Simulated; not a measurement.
# AgBrSe2, a composed functional: a self-consistent calculation at fixed positions

Program: an electronic-structure code (development build), plane waves with its own PAW datasets. The cell is a known structure type with other elements put in, then strained and with its atoms displaced. It was generated, and needn't be a real material.

## Input

Lengths are in Å, energies in eV and positions fractional. Keys for the starting density, mixing and convergence are left out.

```yaml
crystal:
  lattice:
    - [1.991392, 3.446454, -0.002546]
    - [-1.990395, 3.445879, -0.001935]
    - [-1.9919, 1.143462, 7.634503]
  atoms:
    - { symbol: Ag, position: [0.155527, 0.732828, 0.486945] }
    - { symbol: Br, position: [0.986218, 0.940476, 0.962403] }
    - { symbol: Se, position: [0.312292, 0.443235, 0.80439] }
    - { symbol: Se, position: [0.691937, 0.461365, 0.237183] }
kpoints:
  mp_grid: { grid: [3, 3, 1], shift: [0, 0, 0] }
magnetization:
  spin_polarized: false
scf:
  occupations: { method: cold, width: 0.1174 }
hamiltonian:
  pseudopotentials: { kind: paw }
  xc:
    exchange: pbe
    correlation: pbe
    exx: { coeff: 0.159, omega: 0.228 }
basis:
  ecutwfc: 420
```

## Result

The hybrid ran on the mesh above. Its free energy and density were then corrected to a 5×5×3 mesh, by adding the change that a PBE run showed between the two meshes.

- Free energy: -21314.1062 eV per cell, -5328.5266 eV per atom (its zero depends on the PAW datasets)
- Valence electrons: 58
- k-points at the start of the run: 5
- Spin: not polarised

Electrons near each atom are the smooth valence density's integral over a sphere (radii in Å: Ag 1.40, Br 1.40, Se 1.40). The spheres may overlap, only waves up to 11 Å⁻¹ are summed, and the values aren't ionic charges.

| Atom | Electrons |
|---|---|
| Ag 1 | 17.93 |
| Br 2 | 6.04 |
| Se 3 | 14.99 |
| Se 4 | 14.71 |

Long-wave Fourier components of the smooth valence density, as its integral over the cell times exp(-iG·r), in electrons:

| h k l | d, Å | Re | Im |
|---|---|---|---|
| 0 0 1 | 7.635 | -5.59 | -0.96 |
| 0 0 2 | 3.817 | -3.98 | 9.93 |
| 1 0 0 | 3.409 | 2.41 | -10.9 |
| 0 1 1 | 3.409 | 1.80 | -12.1 |
| 1 1 0 | 3.409 | 20.5 | 12.3 |
| 1 0 -1 | 3.303 | -25.9 | 8.59 |
| 0 1 0 | 3.301 | -20.3 | 7.79 |
| 1 1 1 | 3.299 | -26.5 | -10.5 |
| 1 1 -1 | 2.954 | 11.7 | 1.87 |
| 0 1 2 | 2.953 | 18.5 | 14.8 |
| 1 0 1 | 2.953 | 12.4 | 8.07 |
| 1 0 -2 | 2.756 | 6.20 | -11.8 |
| 0 1 -1 | 2.755 | -2.30 | -13.7 |
| 1 1 2 | 2.752 | -4.76 | 10.5 |

This state isn't known to be the ground state.
